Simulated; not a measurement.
# Co2C2O6, PBE +U: a self-consistent calculation at fixed positions

Program: an electronic-structure code (development build), plane waves with its own PAW datasets. The cell is strained, with displaced atoms. It was generated, and needn't be a real material.

## Input

Lengths are in Å, energies in eV and positions fractional. Keys for the starting density, mixing and convergence are left out.

```yaml
crystal:
  lattice:
    - [4.716595, 0.093189, -0.003886]
    - [-2.277593, 4.081161, -0.157236]
    - [-0.057961, -2.948486, 5.195614]
  atoms:
    - { symbol: Co, position: [0.990849, 0.024828, 0.030578], spin: 3.0 }
    - { symbol: Co, position: [0.488351, 0.98235, 0.503716], spin: -3.0 }
    - { symbol: C, position: [0.230928, 0.474489, 0.730277] }
    - { symbol: C, position: [0.732166, 0.509884, 0.269132] }
    - { symbol: O, position: [0.966107, 0.226629, 0.754511] }
    - { symbol: O, position: [0.528484, 0.525252, 0.764283] }
    - { symbol: O, position: [0.226986, 0.782994, 0.758806] }
    - { symbol: O, position: [0.019401, 0.780592, 0.251931] }
    - { symbol: O, position: [0.453414, 0.473644, 0.234095] }
    - { symbol: O, position: [0.744756, 0.253785, 0.263332] }
kpoints:
  mp_grid: { grid: [5, 5, 4], shift: [0.5, 0.5, 0.0] }
magnetization:
  spin_polarized: true
scf:
  occupations: { method: fermi_dirac }
hamiltonian:
  pseudopotentials: { kind: paw }
  xc: pbe
  hubbard:
    projectors: all-electron-ortho-atomic
    sites: [{ species: Co, l: d, u_eff: 3.25 }]
basis:
  ecutwfc: 420
```

## Result

- Free energy: -14152.4550 eV per cell, -1415.2455 eV per atom (its zero depends on the PAW datasets)
- Energy extrapolated to zero smearing: -14152.4550 eV per cell
- Valence electrons: 78
- k-points at the start of the run: 51
- Spin: collinear
- Total spin moment of the cell: about 0.0 μB

Electrons near each atom are the smooth valence density's integral over a sphere (radii in Å: Co 1.39, C 1.06, O 0.95). The spheres may overlap, only waves up to 11 Å⁻¹ are summed, and the values aren't ionic charges. The spin moments are the program's own, from other spheres that don't overlap.

| Atom | Electrons | Spin moment, μB |
|---|---|---|
| Co 1 | 16.31 | 2.53 |
| Co 2 | 16.08 | -2.59 |
| C 3 | 5.45 | 0.00 |
| C 4 | 6.08 | 0.00 |
| O 5 | 5.91 | -0.01 |
| O 6 | 5.93 | -0.01 |
| O 7 | 5.82 | -0.01 |
| O 8 | 5.83 | 0.01 |
| O 9 | 6.07 | 0.00 |
| O 10 | 6.09 | 0.01 |

Long-wave Fourier components of the smooth valence density, as the integral over the cell of the density times exp(-iG·r), in electrons:

| h k l | d, Å | Re | Im |
|---|---|---|---|
| 0 0 1 | 5.078 | -0.02 | -2.44 |
| 0 1 -1 | 4.053 | 0.96 | -1.81 |
| 1 0 0 | 3.976 | 0.79 | -0.29 |
| 1 -1 0 | 3.854 | 0.48 | 1.92 |
| 1 0 -1 | 3.713 | 15.1 | 2.74 |
| 1 -1 1 | 3.615 | 15.5 | -1.03 |
| 0 1 0 | 3.510 | 14.7 | -0.95 |
| 0 1 -2 | 2.909 | 33.8 | 4.77 |
| 1 0 1 | 2.757 | 31.5 | -0.63 |
| 1 -1 -1 | 2.715 | 33.4 | 5.15 |
| 0 0 2 | 2.539 | -4.72 | -3.51 |
| 1 0 -2 | 2.505 | -0.31 | 3.19 |
| 1 -1 2 | 2.475 | 0.29 | -0.93 |
| 1 1 -1 | 2.413 | 14.9 | 3.40 |

This state isn't known to be the ground state.
